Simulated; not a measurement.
# C2, HSE06: a self-consistent calculation at fixed positions

Program: an electronic-structure code (development build), plane waves with its own PAW datasets. The system is an isolated atom, molecule or cluster in a periodic box.

## Input

Lengths are in Å, energies in eV and positions fractional. Keys for the starting density, mixing and convergence are left out.

```yaml
crystal:
  lattice:
    - [10.04809, 0.0, 0.0]
    - [0.0, 9.904485, 0.0]
    - [0.0, 0.0, 9.161076]
  atoms:
    - { symbol: C, position: [0.557584002, 0.554025223, 0.48378043], spin: 2.0 }
    - { symbol: C, position: [0.442415998, 0.445974777, 0.51621957], spin: 0.0 }
kpoints:
  mp_grid: { grid: [1, 1, 1], shift: [0, 0, 0] }
magnetization:
  spin_polarized: true
scf:
  occupations: { method: fermi_dirac, width: 0.0189 }
hamiltonian:
  pseudopotentials: { kind: paw }
  xc: hse06
basis:
  ecutwfc: 420
```

## Result

- Free energy: -491.4321 eV per cell, -245.7161 eV per atom (its zero depends on the PAW datasets)
- Valence electrons: 8
- k-points at the start of the run: 1
- Spin: collinear
- Total spin moment of the cell: about 2.0 μB

Electrons near each atom are the smooth valence density's integral over a sphere (radii in Å: C 1.06). The spheres may overlap, only waves up to 11 Å⁻¹ are summed, and the values aren't ionic charges. The spin moments are the program's own, from other spheres that don't overlap.

| Atom | Electrons | Spin moment, μB |
|---|---|---|
| C 1 | 3.25 | 0.39 |
| C 2 | 3.25 | 0.39 |

Long-wave Fourier components of the smooth valence density, as its integral over the cell times exp(-iG·r), in electrons:

| h k l | d, Å | Re | Im |
|---|---|---|---|
| 1 0 0 | 10.048 | -6.98 | 0.00 |
| 0 1 0 | 9.905 | -7.04 | 0.00 |
| 0 0 1 | 9.161 | -7.42 | 0.00 |
| 1 1 0 | 7.054 | 5.20 | 0.00 |
| 1 -1 0 | 7.054 | 7.13 | 0.00 |
| 1 0 1 | 6.770 | 6.79 | 0.00 |
| 1 0 -1 | 6.770 | 6.20 | 0.00 |
| 0 1 1 | 6.725 | 6.82 | 0.00 |
| 0 1 -1 | 6.725 | 6.27 | 0.00 |
| 1 1 1 | 5.589 | -5.34 | 0.00 |
| 1 1 -1 | 5.589 | -4.35 | 0.00 |
| 1 -1 1 | 5.589 | -6.66 | 0.00 |
| 1 -1 -1 | 5.589 | -6.62 | 0.00 |
| 2 0 0 | 5.024 | 4.57 | 0.00 |

This state isn't known to be the ground state.
